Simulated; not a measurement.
# Ba2SnBr6, PBE: a self-consistent calculation at fixed positions

Program: an electronic-structure code (development build), plane waves with its own PAW datasets. The cell is a known structure type with other elements put in, then strained and with its atoms displaced. It was generated, and needn't be a real material.

## Input

Lengths are in Å, energies in eV and positions fractional. Keys for the starting density, mixing and convergence are left out.

```yaml
crystal:
  lattice:
    - [-0.137076, 5.092432, 5.173369]
    - [4.839219, -0.003132, 5.039425]
    - [4.79915, 4.918419, 0.036937]
  atoms:
    - { symbol: Ba, position: [0.255931, 0.247423, 0.24789] }
    - { symbol: Ba, position: [0.757648, 0.753247, 0.726308] }
    - { symbol: Sn, position: [0.018698, 0.99409, 0.995433] }
    - { symbol: Br, position: [0.751536, 0.25542, 0.24135] }
    - { symbol: Br, position: [0.233711, 0.765898, 0.230818] }
    - { symbol: Br, position: [0.230959, 0.748435, 0.759729] }
    - { symbol: Br, position: [0.765647, 0.239674, 0.745917] }
    - { symbol: Br, position: [0.25281, 0.23448, 0.765669] }
    - { symbol: Br, position: [0.744198, 0.747621, 0.272639] }
kpoints:
  mp_grid: { grid: [3, 3, 3], shift: [0.0, 0.5, 0.0] }
magnetization:
  spin_polarized: false
scf:
  occupations: { method: fermi_dirac }
  lower_state_search: "off"
hamiltonian:
  pseudopotentials: { kind: paw }
  xc: pbe
basis:
  ecutwfc: 420
```

## Result

- Free energy: -34630.5430 eV per cell, -3847.8381 eV per atom (its zero depends on the PAW datasets)
- Energy extrapolated to zero smearing: -34630.4964 eV per cell
- Valence electrons: 76
- k-points at the start of the run: 14
- Spin: not polarised

Electrons near each atom are the smooth valence density's integral over a sphere (radii in Å: Ba 1.40, Sn 1.40, Br 1.40). The spheres may overlap, only waves up to 11 Å⁻¹ are summed, and the values aren't ionic charges.

| Atom | Electrons |
|---|---|
| Ba 1 | 7.32 |
| Ba 2 | 7.33 |
| Sn 3 | 13.01 |
| Br 4 | 6.23 |
| Br 5 | 6.38 |
| Br 6 | 6.30 |
| Br 7 | 6.22 |
| Br 8 | 6.26 |
| Br 9 | 6.18 |

Long-wave Fourier components of the smooth valence density, as its integral over the cell times exp(-iG·r), in electrons:

| h k l | d, Å | Re | Im |
|---|---|---|---|
| 1 0 0 | 5.936 | 13.3 | -1.18 |
| 0 1 0 | 5.731 | 13.0 | 0.40 |
| 1 1 1 | 5.719 | 13.0 | -0.49 |
| 0 0 1 | 5.667 | 11.5 | 0.30 |
| 1 1 0 | 5.085 | 8.75 | -0.69 |
| 1 0 1 | 5.003 | 8.85 | -2.84 |
| 0 1 1 | 4.885 | 8.71 | -0.22 |
| 2 1 1 | 3.627 | 10.7 | -0.97 |
| 1 -1 0 | 3.558 | 10.7 | -2.76 |
| 1 0 -1 | 3.556 | 10.6 | -4.40 |
| 0 1 -1 | 3.508 | 10.7 | -1.38 |
| 1 2 1 | 3.490 | 10.5 | 0.27 |
| 1 1 2 | 3.435 | 10.2 | -1.66 |
| 2 1 0 | 3.106 | 9.71 | -1.52 |

This state isn't known to be the ground state.
